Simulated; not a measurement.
# Sc2Si4, r2SCAN: a self-consistent calculation at fixed positions

Program: an electronic-structure code (development build), plane waves with its own PAW datasets. The cell is a known structure type with other elements put in, at an estimated volume, with no exact symmetry. It was generated, and needn't be a real material.

## Input

Lengths are in Å, energies in eV and positions fractional. Keys for the starting density, mixing and convergence are left out.

```yaml
crystal:
  lattice:
    - [1.77183279, 3.25055127, -3.86418601]
    - [-1.84897679, 3.1987254, -0.07892591]
    - [1.99586676, 3.18716628, 3.91820979]
  atoms:
    - { symbol: Sc, position: [0.977733, 0.006744, 0.954952] }
    - { symbol: Sc, position: [0.494212, 0.960192, 0.442112] }
    - { symbol: Si, position: [0.412735, 0.354994, 0.966392] }
    - { symbol: Si, position: [0.863552, 0.365876, 0.387243] }
    - { symbol: Si, position: [0.109216, 0.653193, 0.602044] }
    - { symbol: Si, position: [0.600643, 0.706335, 0.07162] }
kpoints:
  mp_grid: { grid: [4, 6, 4], shift: [0.5, 0.0, 0.5] }
magnetization:
  spin_polarized: false
scf:
  occupations: { method: gaussian, width: 0.1319 }
  lower_state_search: "off"
hamiltonian:
  pseudopotentials: { kind: paw }
  xc: r2scan
basis:
  ecutwfc: 500
```

## Result

- Free energy: -6836.2428 eV per cell, -1139.3738 eV per atom (its zero depends on the PAW datasets)
- Energy extrapolated to zero smearing: -6836.2275 eV per cell
- Valence electrons: 38
- k-points at the start of the run: 48
- Spin: not polarised

Electrons near each atom are the smooth valence density's integral over a sphere (radii in Å: Sc 1.40, Si 1.40). The spheres may overlap, only waves up to 11 Å⁻¹ are summed, and the values aren't ionic charges.

| Atom | Electrons |
|---|---|
| Sc 1 | 9.71 |
| Sc 2 | 9.87 |
| Si 3 | 4.30 |
| Si 4 | 4.16 |
| Si 5 | 3.82 |
| Si 6 | 4.60 |

Long-wave Fourier components of the smooth valence density, as its integral over the cell times exp(-iG·r), in electrons:

| h k l | d, Å | Re | Im |
|---|---|---|---|
| 0 0 1 | 5.081 | 1.07 | -1.46 |
| 1 0 0 | 4.879 | -0.74 | 1.42 |
| 1 0 -1 | 3.886 | 7.29 | -4.13 |
| 1 1 0 | 3.392 | 0.18 | -1.21 |
| 0 1 1 | 3.281 | 0.68 | -2.19 |
| 1 0 1 | 3.240 | 10.4 | 5.75 |
| 1 1 1 | 3.208 | 8.47 | 6.99 |
| 0 1 0 | 3.208 | 10.3 | 1.77 |
| 1 1 -1 | 2.547 | 11.7 | -1.50 |
| 0 0 2 | 2.541 | 9.74 | 6.29 |
| 2 1 0 | 2.495 | 11.9 | 2.80 |
| 0 1 2 | 2.454 | 8.14 | 6.82 |
| 1 0 -2 | 2.441 | 0.52 | 0.93 |
| 2 0 0 | 2.439 | 10.4 | 1.73 |

This state isn't known to be the ground state.
